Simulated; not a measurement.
# SmHg, r2SCAN +U with spin-orbit coupling: a self-consistent calculation at fixed positions

Program: an electronic-structure code (development build), plane waves with its own PAW datasets. The cell is a known structure type with other elements put in, at an estimated volume. It was generated, and needn't be a real material.

## Input

Lengths are in Å, energies in eV and positions fractional. Keys for the starting density, mixing and convergence are left out.

```yaml
crystal:
  lattice:
    - [3.701092, 0.0, 0.0]
    - [0.0, 3.701092, 0.0]
    - [0.0, 0.0, 3.701092]
  atoms:
    - { symbol: Sm, position: [0.5, 0.5, 0.5] }
    - { symbol: Hg, position: [0.0, 0.0, 0.0] }
kpoints:
  mp_grid: { grid: [5, 5, 5], shift: [0.0, 0.0, 0.0] }
magnetization:
  noncollinear: true
  spin_orbit: true
scf:
  occupations: { method: fermi_dirac }
hamiltonian:
  pseudopotentials: { kind: paw_fr }
  xc: r2scan
  hubbard:
    projectors: all-electron-ortho-atomic
    sites: [{ species: Hg, l: d, u_eff: 8.57 }]
    double_counting: amf
basis:
  ecutwfc: 500
```

## Result

- Free energy: -22040.2119 eV per cell, -11020.1060 eV per atom (its zero depends on the PAW datasets)
- Energy extrapolated to zero smearing: -22040.1324 eV per cell
- Valence electrons: 36
- k-points at the start of the run: 63 (the crystal's symmetry wasn't imposed)
- Spin: spinor wavefunctions, with every site's spin moment under 0.01 μB

Electrons near each atom are the smooth valence density's integral over a sphere (radii in Å: Sm 1.40, Hg 1.40). The spheres may overlap, only waves up to 11 Å⁻¹ are summed, and the values aren't ionic charges.

| Atom | Electrons |
|---|---|
| Sm 1 | 13.71 |
| Hg 2 | 18.76 |

Eigenvalues of the Hubbard occupation matrices (spin and orbital together):

- Hg 2 5d: 0.98 0.98 0.98 0.98 0.98 0.98 0.99 0.99 0.99 0.99

Long-wave Fourier components of the smooth valence density, as its integral over the cell times exp(-iG·r), in electrons:

| h k l | d, Å | Re | Im |
|---|---|---|---|
| 0 0 1 | 3.701 | 4.24 | 0.00 |
| 0 1 0 | 3.701 | 4.24 | 0.00 |
| 1 0 0 | 3.701 | 4.24 | 0.00 |
| 0 1 1 | 2.617 | 18.5 | 0.00 |
| 0 1 -1 | 2.617 | 18.5 | 0.00 |
| 1 0 1 | 2.617 | 18.5 | 0.00 |
| 1 0 -1 | 2.617 | 18.5 | 0.00 |
| 1 1 0 | 2.617 | 18.5 | 0.00 |
| 1 -1 0 | 2.617 | 18.5 | 0.00 |
| 1 1 1 | 2.137 | 2.61 | 0.00 |
| 1 1 -1 | 2.137 | 2.61 | 0.00 |
| 1 -1 1 | 2.137 | 2.61 | 0.00 |
| 1 -1 -1 | 2.137 | 2.58 | 0.00 |
| 0 0 2 | 1.851 | 11.2 | 0.00 |

A later search on this cell and these settings reached a state 2416 meV per atom lower, so the state above isn't the ground state. An open f shell has many self-consistent states, and a run often ends in a higher one.
